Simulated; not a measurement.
# Y2S4, a composed functional: a self-consistent calculation at fixed positions

Program: an electronic-structure code (development build), plane waves with its own PAW datasets. The cell is a known structure type with other elements put in, then strained and with its atoms displaced. It was generated, and needn't be a real material.

## Input

Lengths are in Å, energies in eV and positions fractional. Keys for the starting density, mixing and convergence are left out.

```yaml
crystal:
  lattice:
    - [3.407515, 0.077596, -0.057296]
    - [-1.636558, 3.035247, 0.063939]
    - [-0.209144, 0.14875, 12.680661]
  atoms:
    - { symbol: "Y", position: [0.979049, 0.965114, 0.248589] }
    - { symbol: "Y", position: [0.029737, 0.020858, 0.720539] }
    - { symbol: S, position: [0.270349, 0.627574, 0.119982] }
    - { symbol: S, position: [0.686525, 0.370024, 0.608447] }
    - { symbol: S, position: [0.39807, 0.641233, 0.37548] }
    - { symbol: S, position: [0.584226, 0.274287, 0.881241] }
kpoints:
  mp_grid: { grid: [6, 6, 2], shift: [0.5, 0.5, 0.5] }
magnetization:
  spin_polarized: false
scf:
  occupations: { method: fermi_dirac }
  lower_state_search: "off"
hamiltonian:
  pseudopotentials: { kind: paw }
  xc: { exchange: r2scan, correlation: pbesol }
basis:
  ecutwfc: 500
```

## Result

- Free energy: -11373.7822 eV per cell, -1895.6304 eV per atom (its zero depends on the PAW datasets)
- Energy extrapolated to zero smearing: -11373.6853 eV per cell
- Valence electrons: 46
- k-points at the start of the run: 36
- Spin: not polarised

Electrons near each atom are the smooth valence density's integral over a sphere (radii in Å: Y 1.40, S 1.32). The spheres may overlap, only waves up to 11 Å⁻¹ are summed, and the values aren't ionic charges.

| Atom | Electrons |
|---|---|
| Y 1 | 9.24 |
| Y 2 | 9.21 |
| S 3 | 5.37 |
| S 4 | 5.59 |
| S 5 | 5.41 |
| S 6 | 5.11 |

Long-wave Fourier components of the smooth valence density, as its integral over the cell times exp(-iG·r), in electrons:

| h k l | d, Å | Re | Im |
|---|---|---|---|
| 0 0 1 | 12.673 | -1.96 | -0.66 |
| 0 0 2 | 6.336 | -15.4 | -3.34 |
| 0 0 3 | 4.224 | 3.31 | 1.86 |
| 0 0 4 | 3.168 | -1.73 | 2.95 |
| 0 1 0 | 3.071 | 4.74 | -0.17 |
| 1 0 0 | 3.036 | 4.74 | -0.70 |
| 0 1 1 | 3.001 | 7.84 | 0.70 |
| 0 1 -1 | 2.968 | -7.60 | -1.29 |
| 1 0 -1 | 2.965 | 3.29 | -0.93 |
| 1 0 1 | 2.940 | -4.20 | -2.12 |
| 1 -1 0 | 2.922 | 6.84 | -0.94 |
| 1 -1 -1 | 2.873 | -7.94 | 0.16 |
| 1 -1 1 | 2.822 | 4.03 | -0.56 |
| 0 1 2 | 2.790 | -9.43 | -1.29 |

This state isn't known to be the ground state.
